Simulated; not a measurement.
# B2La5N6, a composed functional: a self-consistent calculation at fixed positions

Program: an electronic-structure code (development build), plane waves with its own PAW datasets. The cell is strained, with displaced atoms. It was generated, and needn't be a real material.

## Input

Lengths are in Å, energies in eV and positions fractional. Keys for the starting density, mixing and convergence are left out.

```yaml
crystal:
  lattice:
    - [-0.012415, 3.72215, 0.003816]
    - [6.433969, -1.882289, 0.006264]
    - [2.552527, -0.017512, -8.88526]
  atoms:
    - { symbol: B, position: [0.919428, 0.899451, 0.585499] }
    - { symbol: B, position: [0.03684, 0.10403, 0.412731] }
    - { symbol: La, position: [0.367142, 0.744538, 0.373893] }
    - { symbol: La, position: [0.624498, 0.251729, 0.623256] }
    - { symbol: La, position: [0.287017, 0.622394, 0.802595] }
    - { symbol: La, position: [0.664086, 0.371234, 0.193009] }
    - { symbol: "N", position: [0.038295, 0.061174, 0.259466] }
    - { symbol: "N", position: [0.976017, 0.960756, 0.737732] }
    - { symbol: "N", position: [0.359704, 0.687103, 0.083622] }
    - { symbol: "N", position: [0.658304, 0.307027, 0.9286] }
    - { symbol: La, position: [0.015474, 0.980504, 0.003812] }
    - { symbol: "N", position: [0.191174, 0.34498, 0.411795] }
    - { symbol: "N", position: [0.866833, 0.685033, 0.564033] }
kpoints:
  mp_grid: { grid: [5, 3, 2], shift: [0.0, 0.5, 0.0] }
magnetization:
  spin_polarized: false
scf:
  occupations: { method: cold, width: 0.0322 }
  lower_state_search: "off"
hamiltonian:
  pseudopotentials: { kind: paw }
  xc: { exchange: pbe, correlation: pbe }
basis:
  ecutwfc: 420
```

## Result

- Free energy: -33882.4756 eV per cell, -2606.3443 eV per atom (its zero depends on the PAW datasets)
- Energy extrapolated to zero smearing: -33882.4758 eV per cell
- Valence electrons: 91
- k-points at the start of the run: 16
- Spin: not polarised

Electrons near each atom are the smooth valence density's integral over a sphere (radii in Å: B 1.15, La 1.40, N 1.02). The spheres may overlap, only waves up to 11 Å⁻¹ are summed, and the values aren't ionic charges.

| Atom | Electrons |
|---|---|
| B 1 | 3.82 |
| B 2 | 3.70 |
| La 3 | 8.29 |
| La 4 | 8.23 |
| La 5 | 8.19 |
| La 6 | 8.24 |
| N 7 | 4.95 |
| N 8 | 4.91 |
| N 9 | 4.67 |
| N 10 | 4.63 |
| La 11 | 8.25 |
| N 12 | 4.95 |
| N 13 | 5.02 |

Long-wave Fourier components of the smooth valence density, as its integral over the cell times exp(-iG·r), in electrons:

| h k l | d, Å | Re | Im |
|---|---|---|---|
| 0 0 1 | 8.889 | -2.75 | -1.32 |
| 0 1 0 | 6.180 | 1.06 | 0.45 |
| 0 1 1 | 5.889 | -1.91 | 0.76 |
| 0 1 -1 | 4.525 | 4.09 | -0.79 |
| 0 0 2 | 4.444 | -0.14 | -0.34 |
| 0 1 2 | 4.196 | -0.64 | 0.50 |
| 1 -1 0 | 3.570 | 4.35 | -1.13 |
| 1 0 0 | 3.558 | 4.30 | -1.68 |
| 1 -1 -1 | 3.410 | -5.61 | 0.72 |
| 1 0 1 | 3.395 | -6.80 | 1.62 |
| 1 -1 1 | 3.223 | 2.19 | -2.48 |
| 1 0 -1 | 3.219 | 2.27 | -1.60 |
| 0 1 -2 | 3.214 | 0.53 | 2.39 |
| 0 2 1 | 3.205 | 11.2 | 1.61 |

This state isn't known to be the ground state.
